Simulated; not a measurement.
# Y2Se6Ag2Ba2, r2SCAN: a self-consistent calculation at fixed positions

Program: an electronic-structure code (development build), plane waves with its own PAW datasets. The cell is strained, with displaced atoms. It was generated, and needn't be a real material.

## Input

Lengths are in Å, energies in eV and positions fractional. Keys for the starting density, mixing and convergence are left out.

```yaml
crystal:
  lattice:
    - [4.100941, -0.039607, 0.054493]
    - [2.116015, -6.968407, 0.064634]
    - [-0.136726, 0.056687, -10.487191]
  atoms:
    - { symbol: "Y", position: [0.047302, 0.000983, 0.991491] }
    - { symbol: "Y", position: [0.012826, 0.966538, 0.501767] }
    - { symbol: Se, position: [0.714213, 0.683726, 0.968122] }
    - { symbol: Se, position: [0.384215, 0.268046, 0.443445] }
    - { symbol: Se, position: [0.285623, 0.254742, 0.069613] }
    - { symbol: Se, position: [0.616168, 0.758149, 0.538796] }
    - { symbol: Ag, position: [0.517444, 0.959955, 0.747127] }
    - { symbol: Ag, position: [0.478004, 0.049159, 0.271057] }
    - { symbol: Se, position: [0.108887, 0.847805, 0.243826] }
    - { symbol: Se, position: [0.867728, 0.136971, 0.735697] }
    - { symbol: Ba, position: [0.33456, 0.434692, 0.738203] }
    - { symbol: Ba, position: [0.82646, 0.539018, 0.268775] }
kpoints:
  mp_grid: { grid: [5, 3, 2], shift: [0.5, 0.5, 0.5] }
magnetization:
  spin_polarized: false
scf:
  occupations: { method: fermi_dirac }
  lower_state_search: "off"
hamiltonian:
  pseudopotentials: { kind: paw }
  xc: r2scan
basis:
  ecutwfc: 500
```

## Result

- Free energy: -67741.4465 eV per cell, -5645.1205 eV per atom (its zero depends on the PAW datasets)
- Energy extrapolated to zero smearing: -67741.4465 eV per cell
- Valence electrons: 176
- k-points at the start of the run: 15
- Spin: not polarised

Electrons near each atom are the smooth valence density's integral over a sphere (radii in Å: Y 1.40, Se 1.40, Ag 1.40, Ba 1.40). The spheres may overlap, only waves up to 11 Å⁻¹ are summed, and the values aren't ionic charges.

| Atom | Electrons |
|---|---|
| Y 1 | 8.90 |
| Y 2 | 9.05 |
| Se 3 | 15.02 |
| Se 4 | 15.27 |
| Se 5 | 15.27 |
| Se 6 | 15.38 |
| Ag 7 | 18.41 |
| Ag 8 | 18.43 |
| Se 9 | 15.42 |
| Se 10 | 15.68 |
| Ba 11 | 7.47 |
| Ba 12 | 7.44 |

Long-wave Fourier components of the smooth valence density, as its integral over the cell times exp(-iG·r), in electrons:

| h k l | d, Å | Re | Im |
|---|---|---|---|
| 0 0 1 | 10.484 | -5.55 | -4.42 |
| 0 1 0 | 6.947 | 47.7 | -0.62 |
| 0 1 -1 | 5.819 | -7.48 | -2.49 |
| 0 1 1 | 5.764 | -6.10 | 1.72 |
| 0 0 2 | 5.242 | -11.6 | -1.25 |
| 0 1 -2 | 4.206 | -25.7 | 8.19 |
| 0 1 2 | 4.164 | -26.4 | 4.53 |
| 1 1 0 | 3.952 | -32.8 | 0.50 |
| 1 0 0 | 3.912 | -22.6 | -1.47 |
| 1 1 -1 | 3.733 | -12.3 | -16.1 |
| 1 0 -1 | 3.692 | 38.2 | 2.13 |
| 1 1 1 | 3.664 | 4.58 | -0.49 |
| 1 0 1 | 3.639 | -10.7 | -5.84 |
| 0 0 3 | 3.495 | 8.54 | -6.94 |

This state isn't known to be the ground state.
